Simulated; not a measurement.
# CoS4Au2, PBE: a self-consistent calculation at fixed positions

Program: an electronic-structure code (development build), plane waves with its own PAW datasets. The cell is a known structure type with other elements put in, then strained and with its atoms displaced. It was generated, and needn't be a real material.

## Input

Lengths are in Å, energies in eV and positions fractional. Keys for the starting density, mixing and convergence are left out.

```yaml
crystal:
  lattice:
    - [-0.004657, 3.364843, 0.00572]
    - [3.799008, -1.678661, 5.266549]
    - [2.845258, -0.013062, -5.209098]
  atoms:
    - { symbol: Co, position: [0.077812, 0.031205, 0.035478] }
    - { symbol: S, position: [0.386073, 0.806552, 0.08583] }
    - { symbol: S, position: [0.593622, 0.250868, 0.959415] }
    - { symbol: S, position: [0.232767, 0.153493, 0.390321] }
    - { symbol: S, position: [0.919346, 0.803174, 0.572904] }
    - { symbol: Au, position: [0.339352, 0.516252, 0.35388] }
    - { symbol: Au, position: [0.746632, 0.458258, 0.666914] }
kpoints:
  mp_grid: { grid: [6, 3, 4], shift: [0.0, 0.0, 0.0] }
magnetization:
  spin_polarized: false
scf:
  occupations: { method: fermi_dirac }
  lower_state_search: "off"
hamiltonian:
  pseudopotentials: { kind: paw }
  xc: pbe
basis:
  ecutwfc: 420
```

## Result

- Free energy: -35029.9297 eV per cell, -5004.2757 eV per atom (its zero depends on the PAW datasets)
- Energy extrapolated to zero smearing: -35029.8566 eV per cell
- Valence electrons: 79
- k-points at the start of the run: 38
- Spin: not polarised

Electrons near each atom are the smooth valence density's integral over a sphere (radii in Å: Co 1.39, S 1.32, Au 1.40). The spheres may overlap, only waves up to 11 Å⁻¹ are summed, and the values aren't ionic charges.

| Atom | Electrons |
|---|---|
| Co 1 | 17.49 |
| S 2 | 5.29 |
| S 3 | 5.33 |
| S 4 | 5.80 |
| S 5 | 5.37 |
| Au 6 | 18.09 |
| Au 7 | 17.99 |

Long-wave Fourier components of the smooth valence density, as its integral over the cell times exp(-iG·r), in electrons:

| h k l | d, Å | Re | Im |
|---|---|---|---|
| 0 1 0 | 5.858 | -11.2 | -5.30 |
| 0 0 1 | 5.354 | -2.17 | -4.28 |
| 0 1 -1 | 5.235 | 26.5 | 2.31 |
| 0 1 1 | 3.305 | 27.6 | -7.44 |
| 1 -1 0 | 3.235 | 15.5 | -9.03 |
| 1 0 0 | 3.233 | 2.82 | -5.98 |
| 0 2 -1 | 3.221 | 7.14 | -1.33 |
| 0 1 -2 | 2.967 | 18.4 | 5.69 |
| 1 0 -1 | 2.932 | 30.9 | -8.20 |
| 0 2 0 | 2.929 | 25.4 | -0.49 |
| 1 -1 1 | 2.921 | 21.4 | -11.7 |
| 0 0 2 | 2.677 | 7.10 | -4.52 |
| 1 -1 -1 | 2.638 | -11.9 | 5.25 |
| 1 0 1 | 2.628 | -10.7 | -1.88 |

This state isn't known to be the ground state.
